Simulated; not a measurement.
# CdSnNa2S4, PBE: a self-consistent calculation at fixed positions

Program: an electronic-structure code (development build), plane waves with its own PAW datasets. The cell is strained, with displaced atoms. It was generated, and needn't be a real material.

## Input

Lengths are in Å, energies in eV and positions fractional. Keys for the starting density, mixing and convergence are left out.

```yaml
crystal:
  lattice:
    - [4.725331, 4.790414, -0.003263]
    - [4.723527, -4.788637, -0.003218]
    - [4.734922, 0.000913, -4.758562]
  atoms:
    - { symbol: Cd, position: [0.994665, 0.975483, 0.523455] }
    - { symbol: Sn, position: [0.319783, 0.790354, 0.891422] }
    - { symbol: Na, position: [0.814066, 0.182979, 0.007642] }
    - { symbol: Na, position: [0.53298, 0.439069, 0.521568] }
    - { symbol: S, position: [0.560855, 0.810204, 0.033751] }
    - { symbol: S, position: [0.173553, 0.415816, 0.971359] }
    - { symbol: S, position: [0.354394, 0.039726, 0.560331] }
    - { symbol: S, position: [0.875693, 0.634514, 0.479393] }
kpoints:
  mp_grid: { grid: [4, 4, 4], shift: [0.0, 0.0, 0.0] }
magnetization:
  spin_polarized: false
scf:
  occupations: { method: fermi_dirac }
  lower_state_search: "off"
hamiltonian:
  pseudopotentials: { kind: paw }
  xc: pbe
basis:
  ecutwfc: 420
```

## Result

- Free energy: -20861.5155 eV per cell, -2607.6894 eV per atom (its zero depends on the PAW datasets)
- Energy extrapolated to zero smearing: -20861.5154 eV per cell
- Valence electrons: 76
- k-points at the start of the run: 36
- Spin: not polarised

Electrons near each atom are the smooth valence density's integral over a sphere (radii in Å: Cd 1.40, Sn 1.40, Na 1.40, S 1.32). The spheres may overlap, only waves up to 11 Å⁻¹ are summed, and the values aren't ionic charges.

| Atom | Electrons |
|---|---|
| Cd 1 | 18.56 |
| Sn 2 | 12.95 |
| Na 3 | 8.19 |
| Na 4 | 8.38 |
| S 5 | 5.35 |
| S 6 | 5.32 |
| S 7 | 5.96 |
| S 8 | 5.19 |

Long-wave Fourier components of the smooth valence density, as the integral over the cell of the density times exp(-iG·r), in electrons:

| h k l | d, Å | Re | Im |
|---|---|---|---|
| 1 0 1 | 5.498 | -3.56 | -7.21 |
| 0 1 1 | 5.497 | -12.7 | 5.21 |
| 1 0 0 | 5.487 | 6.19 | -3.68 |
| 0 1 0 | 5.486 | 14.8 | 8.06 |
| 1 -1 0 | 4.790 | 5.88 | 1.65 |
| 0 0 1 | 4.755 | -7.96 | 10.8 |
| 1 1 1 | 4.724 | -5.07 | -0.63 |
| 1 -1 1 | 3.375 | -29.4 | 21.2 |
| 1 -1 -1 | 3.374 | -31.0 | 26.9 |
| 2 0 1 | 3.364 | -33.0 | -0.18 |
| 0 2 1 | 3.363 | -36.1 | -1.55 |
| 1 1 2 | 3.356 | 22.5 | 1.87 |
| 1 1 0 | 3.347 | 24.0 | -3.91 |
| 2 -1 1 | 2.884 | -16.7 | 1.74 |

This state isn't known to be the ground state.
